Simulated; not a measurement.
# Mg8O8H8F8, PBE: a self-consistent calculation at fixed positions

Program: an electronic-structure code (development build), plane waves with its own PAW datasets. The cell is disordered. It was generated, and needn't be a real material.

## Input

Lengths are in Å, energies in eV and positions fractional. Keys for the starting density, mixing and convergence are left out.

```yaml
crystal:
  lattice:
    - [7.988569, -0.804876, 0.15636]
    - [-0.825584, 5.984975, 1.017171]
    - [-0.063678, -0.056187, 6.263808]
  atoms:
    - { symbol: Mg, position: [0.137496, 0.372773, 0.017392] }
    - { symbol: Mg, position: [0.689188, 0.479702, 0.867033] }
    - { symbol: Mg, position: [0.243039, 0.646721, 0.34484] }
    - { symbol: Mg, position: [0.817988, 0.082823, 0.92539] }
    - { symbol: Mg, position: [0.016459, 0.770855, 0.884827] }
    - { symbol: Mg, position: [0.095968, 0.200726, 0.593997] }
    - { symbol: Mg, position: [0.971748, 0.88534, 0.307097] }
    - { symbol: Mg, position: [0.854018, 0.399506, 0.297177] }
    - { symbol: O, position: [0.364276, 0.703083, 0.858919] }
    - { symbol: O, position: [0.544201, 0.156347, 0.500881] }
    - { symbol: O, position: [0.339353, 0.258211, 0.25671] }
    - { symbol: O, position: [0.297493, 0.964092, 0.777356] }
    - { symbol: O, position: [0.53695, 0.684674, 0.30131] }
    - { symbol: O, position: [0.472074, 0.559555, 0.067744] }
    - { symbol: O, position: [0.483945, 0.858431, 0.613129] }
    - { symbol: O, position: [0.221007, 0.031772, 0.037993] }
    - { symbol: H, position: [0.412759, 0.788395, 0.077289] }
    - { symbol: H, position: [0.76604, 0.604086, 0.535741] }
    - { symbol: H, position: [0.549888, 0.155016, 0.768648] }
    - { symbol: H, position: [0.351531, 0.012525, 0.529074] }
    - { symbol: H, position: [0.885726, 0.913578, 0.620985] }
    - { symbol: H, position: [0.30065, 0.213337, 0.801037] }
    - { symbol: H, position: [0.598695, 0.837495, 0.846101] }
    - { symbol: H, position: [0.194328, 0.874016, 0.545893] }
    - { symbol: F, position: [0.285864, 0.506837, 0.692744] }
    - { symbol: F, position: [0.451546, 0.386331, 0.681424] }
    - { symbol: F, position: [0.405472, 0.298685, 0.97833] }
    - { symbol: F, position: [0.54488, 0.094979, 0.025013] }
    - { symbol: F, position: [0.649252, 0.962868, 0.235101] }
    - { symbol: F, position: [0.597646, 0.447163, 0.424777] }
    - { symbol: F, position: [0.084046, 0.548905, 0.664195] }
    - { symbol: F, position: [0.665303, 0.788128, 0.506271] }
kpoints:
  mp_grid: { grid: [3, 3, 3], shift: [0.5, 0.0, 0.0] }
magnetization:
  spin_polarized: false
scf:
  occupations: { method: fermi_dirac }
  lower_state_search: "off"
hamiltonian:
  pseudopotentials: { kind: paw }
  xc: pbe
total_charge: 1
basis:
  ecutwfc: 420
```

## Result

- Free energy: -26471.8361 eV per cell, -827.2449 eV per atom (its zero depends on the PAW datasets)
- Energy extrapolated to zero smearing: -26471.6051 eV per cell
- Valence electrons: 191
- k-points at the start of the run: 14
- Spin: not polarised

Electrons near each atom are the smooth valence density's integral over a sphere (radii in Å: Mg 1.40, O 0.95, H 0.66, F 0.96). The spheres may overlap, only waves up to 11 Å⁻¹ are summed, and the values aren't ionic charges.

| Atom | Electrons |
|---|---|
| Mg 1 | 9.00 |
| Mg 2 | 8.88 |
| Mg 3 | 8.87 |
| Mg 4 | 8.97 |
| Mg 5 | 9.00 |
| Mg 6 | 8.94 |
| Mg 7 | 8.85 |
| Mg 8 | 8.81 |
| O 9 | 5.44 |
| O 10 | 5.37 |
| O 11 | 5.32 |
| O 12 | 5.47 |
| O 13 | 5.38 |
| O 14 | 5.41 |
| O 15 | 5.37 |
| O 16 | 5.42 |
| H 17 | 0.49 |
| H 18 | 0.53 |
| H 19 | 0.45 |
| H 20 | 0.48 |
| H 21 | 0.58 |
| H 22 | 0.51 |
| H 23 | 0.48 |
| H 24 | 0.59 |
| F 25 | 6.79 |
| F 26 | 6.72 |
| F 27 | 6.73 |
| F 28 | 6.66 |
| F 29 | 6.66 |
| F 30 | 6.66 |
| F 31 | 6.73 |
| F 32 | 6.65 |

Long-wave Fourier components of the smooth valence density, as its integral over the cell times exp(-iG·r), in electrons:

| h k l | d, Å | Re | Im |
|---|---|---|---|
| 1 0 0 | 7.809 | -20.6 | -14.8 |
| 0 0 1 | 6.178 | 5.68 | 6.71 |
| 0 1 0 | 5.882 | -10.6 | -1.83 |
| 1 -1 0 | 5.334 | 7.95 | 5.82 |
| 1 0 1 | 4.963 | 16.6 | -4.39 |
| 1 0 -1 | 4.735 | -12.6 | -5.18 |
| 0 1 1 | 4.662 | 8.29 | -15.7 |
| 1 -1 -1 | 4.293 | -3.09 | -4.66 |
| 1 1 0 | 4.246 | 3.26 | 13.0 |
| 0 1 -1 | 3.947 | 4.68 | -6.06 |
| 2 0 0 | 3.904 | 8.87 | -10.8 |
| 1 -1 1 | 3.822 | 2.59 | -6.47 |
| 1 1 1 | 3.765 | 2.25 | 9.97 |
| 2 -1 0 | 3.671 | 1.44 | -2.58 |

This state isn't known to be the ground state.
